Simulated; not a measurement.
# Si2Os2Ho, PBE: a self-consistent calculation at fixed positions

Program: an electronic-structure code (development build), plane waves with its own PAW datasets. The cell is strained, with displaced atoms. It was generated, and needn't be a real material.

## Input

Lengths are in Å, energies in eV and positions fractional. Keys for the starting density, mixing and convergence are left out.

```yaml
crystal:
  lattice:
    - [0.019441, 4.241096, 0.075573]
    - [4.102375, 0.019441, 0.075443]
    - [1.972501, 2.04171, -4.725184]
  atoms:
    - { symbol: Si, position: [0.494665, 0.442988, 0.216651] }
    - { symbol: Si, position: [0.636164, 0.624592, 0.772375] }
    - { symbol: Os, position: [0.764509, 0.212323, 0.458683] }
    - { symbol: Os, position: [0.283356, 0.736219, 0.486037] }
    - { symbol: Ho, position: [0.969372, 0.107371, 0.902483] }
kpoints:
  mp_grid: { grid: [5, 5, 4], shift: [0.5, 0.0, 0.0] }
magnetization:
  spin_polarized: true
scf:
  occupations: { method: cold, width: 0.2787 }
hamiltonian:
  pseudopotentials: { kind: paw }
  xc: pbe
basis:
  ecutwfc: 420
```

## Result

- Free energy: -35359.1378 eV per cell, -7071.8276 eV per atom (its zero depends on the PAW datasets)
- Energy extrapolated to zero smearing: -35359.1386 eV per cell
- Valence electrons: 61
- k-points at the start of the run: 51
- Spin: collinear
- Total spin moment of the cell: about 3.8 μB

Electrons near each atom are the smooth valence density's integral over a sphere (radii in Å: Si 1.40, Os 1.40, Ho 1.40). The spheres may overlap, only waves up to 11 Å⁻¹ are summed, and the values aren't ionic charges. The spin moments are the program's own, from other spheres that don't overlap.

| Atom | Electrons | Spin moment, μB |
|---|---|---|
| Si 1 | 4.83 | 0.00 |
| Si 2 | 4.10 | 0.00 |
| Os 3 | 15.23 | 0.02 |
| Os 4 | 15.11 | 0.02 |
| Ho 5 | 19.12 | 3.70 |

Long-wave Fourier components of the smooth valence density, as its integral over the cell times exp(-iG·r), in electrons:

| h k l | d, Å | Re | Im |
|---|---|---|---|
| 0 0 1 | 4.796 | -10.0 | 5.53 |
| 1 0 0 | 3.930 | 10.9 | 4.68 |
| 1 0 1 | 3.826 | 12.1 | 12.2 |
| 0 1 0 | 3.821 | 10.7 | -8.86 |
| 0 1 1 | 3.721 | 9.67 | -1.71 |
| 1 1 1 | 2.959 | -2.36 | -2.75 |
| 1 -1 0 | 2.935 | -6.38 | 15.2 |
| 1 0 -1 | 2.598 | 11.0 | -4.98 |
| 1 1 0 | 2.579 | 26.3 | -5.72 |
| 0 1 -1 | 2.567 | 3.95 | -11.6 |
| 1 0 2 | 2.510 | -0.89 | 10.6 |
| 1 -1 1 | 2.505 | 15.5 | 9.56 |
| 1 -1 -1 | 2.502 | 24.5 | -3.92 |
| 0 1 2 | 2.478 | 13.6 | 7.65 |

This state isn't known to be the ground state. An open f shell has many self-consistent states, and a run often ends in a higher one.
